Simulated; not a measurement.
# YbN, B3LYP: a self-consistent calculation at fixed positions

Program: an electronic-structure code (development build), plane waves with its own PAW datasets. The cell is a known structure type with other elements put in, at an estimated volume. It was generated, and needn't be a real material.

## Input

Lengths are in Å, energies in eV and positions fractional. Keys for the starting density, mixing and convergence are left out.

```yaml
crystal:
  lattice:
    - [0.0, 2.350862, 2.350862]
    - [2.350862, 0.0, 2.350862]
    - [2.350862, 2.350862, 0.0]
  atoms:
    - { symbol: Yb, position: [0.0, 0.0, 0.0], spin: 1.0 }
    - { symbol: "N", position: [0.5, 0.5, 0.5] }
kpoints:
  mp_grid: { grid: [7, 7, 7], shift: [0, 0, 0] }
magnetization:
  spin_polarized: true
scf:
  occupations: { method: fermi_dirac }
hamiltonian:
  pseudopotentials: { kind: paw }
  xc: b3lyp
basis:
  ecutwfc: 420
```

## Result

- Free energy: -14194.6488 eV per cell, -7097.3244 eV per atom (its zero depends on the PAW datasets)
- Energy extrapolated to zero smearing: -14194.6488 eV per cell
- Valence electrons: 29
- k-points at the start of the run: 20
- Spin: collinear
- Total spin moment of the cell: about 1.0 μB

Electrons near each atom are the smooth valence density's integral over a sphere (radii in Å: Yb 1.40, N 1.02). The spheres may overlap, only waves up to 11 Å⁻¹ are summed, and the values aren't ionic charges. The spin moments are the program's own, from other spheres that don't overlap.

| Atom | Electrons | Spin moment, μB |
|---|---|---|
| Yb 1 | 22.21 | 0.98 |
| N 2 | 5.00 | 0.01 |

Long-wave Fourier components of the smooth valence density, as its integral over the cell times exp(-iG·r), in electrons:

| h k l | d, Å | Re | Im |
|---|---|---|---|
| 0 0 1 | 2.715 | 12.0 | 0.00 |
| 0 1 0 | 2.715 | 12.0 | 0.00 |
| 1 0 0 | 2.715 | 12.0 | 0.00 |
| 1 1 1 | 2.715 | 12.0 | 0.00 |
| 0 1 1 | 2.351 | 16.5 | 0.00 |
| 1 0 1 | 2.351 | 16.5 | 0.00 |
| 1 1 0 | 2.351 | 16.5 | 0.00 |
| 0 1 -1 | 1.662 | 10.6 | 0.00 |
| 1 0 -1 | 1.662 | 10.6 | 0.00 |
| 1 1 2 | 1.662 | 10.6 | 0.00 |
| 1 2 1 | 1.662 | 10.6 | 0.00 |
| 1 -1 0 | 1.662 | 10.6 | 0.00 |
| 2 1 1 | 1.662 | 10.6 | 0.00 |
| 0 1 2 | 1.418 | 6.27 | 0.00 |

This state isn't known to be the ground state.
